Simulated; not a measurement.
# Cl12Ir4, PBE: a self-consistent calculation at fixed positions

Program: an electronic-structure code (development build), plane waves with its own PAW datasets. The cell is disordered. It was generated, and needn't be a real material.

## Input

Lengths are in Å, energies in eV and positions fractional. Keys for the starting density, mixing and convergence are left out.

```yaml
crystal:
  lattice:
    - [8.366037, 0.606414, -0.173322]
    - [0.567073, 6.507771, -0.370398]
    - [0.277787, -0.781514, 7.372005]
  atoms:
    - { symbol: Cl, position: [0.288294, 0.090007, 0.591291] }
    - { symbol: Cl, position: [0.041893, 0.915815, 0.939216] }
    - { symbol: Cl, position: [0.723865, 0.506452, 0.604234] }
    - { symbol: Cl, position: [0.117995, 0.789396, 0.309185] }
    - { symbol: Cl, position: [0.644976, 0.529504, 0.968716] }
    - { symbol: Cl, position: [0.310102, 0.623553, 0.995111] }
    - { symbol: Cl, position: [0.855365, 0.472705, 0.250648] }
    - { symbol: Cl, position: [0.228515, 0.682754, 0.641028] }
    - { symbol: Ir, position: [0.593051, 0.07965, 0.818086] }
    - { symbol: Ir, position: [0.274774, 0.199732, 0.119993] }
    - { symbol: Ir, position: [0.494777, 0.720057, 0.346653] }
    - { symbol: Ir, position: [0.00689, 0.447662, 0.859787] }
    - { symbol: Cl, position: [0.784684, 0.064073, 0.189823] }
    - { symbol: Cl, position: [0.815883, 0.853684, 0.489629] }
    - { symbol: Cl, position: [0.520786, 0.258738, 0.418731] }
    - { symbol: Cl, position: [0.977345, 0.189754, 0.478175] }
kpoints:
  mp_grid: { grid: [2, 3, 3], shift: [0.0, 0.0, 0.0] }
magnetization:
  spin_polarized: false
scf:
  occupations: { method: fermi_dirac }
  lower_state_search: "off"
hamiltonian:
  pseudopotentials: { kind: paw }
  xc: pbe
basis:
  ecutwfc: 420
```

## Result

- Free energy: -60670.0446 eV per cell, -3791.8778 eV per atom (its zero depends on the PAW datasets)
- Energy extrapolated to zero smearing: -60669.4060 eV per cell
- Valence electrons: 152
- k-points at the start of the run: 10
- Spin: not polarised

Electrons near each atom are the smooth valence density's integral over a sphere (radii in Å: Cl 1.28, Ir 1.40). The spheres may overlap, only waves up to 11 Å⁻¹ are summed, and the values aren't ionic charges.

| Atom | Electrons |
|---|---|
| Cl 1 | 5.97 |
| Cl 2 | 5.96 |
| Cl 3 | 6.00 |
| Cl 4 | 5.99 |
| Cl 5 | 5.97 |
| Cl 6 | 5.96 |
| Cl 7 | 5.99 |
| Cl 8 | 5.97 |
| Ir 9 | 15.16 |
| Ir 10 | 15.17 |
| Ir 11 | 15.16 |
| Ir 12 | 15.16 |
| Cl 13 | 5.96 |
| Cl 14 | 5.98 |
| Cl 15 | 5.96 |
| Cl 16 | 5.98 |

Long-wave Fourier components of the smooth valence density, as its integral over the cell times exp(-iG·r), in electrons:

| h k l | d, Å | Re | Im |
|---|---|---|---|
| 1 0 0 | 8.277 | -4.72 | -2.31 |
| 0 0 1 | 7.321 | 4.76 | -3.67 |
| 0 1 0 | 6.375 | -0.94 | -4.99 |
| 1 0 1 | 5.582 | 1.61 | -1.57 |
| 1 1 0 | 5.503 | -10.1 | -6.90 |
| 1 0 -1 | 5.390 | 13.4 | -15.8 |
| 0 1 -1 | 5.245 | -12.1 | -11.1 |
| 1 -1 0 | 4.694 | -9.85 | 0.16 |
| 1 1 -1 | 4.666 | 0.67 | 18.2 |
| 0 1 1 | 4.464 | 1.74 | -15.5 |
| 1 -1 1 | 4.227 | -1.42 | -25.0 |
| 1 1 1 | 4.173 | -23.0 | -1.08 |
| 2 0 0 | 4.139 | 4.85 | -6.75 |
| 2 1 0 | 3.763 | -4.12 | 0.35 |

This state isn't known to be the ground state.
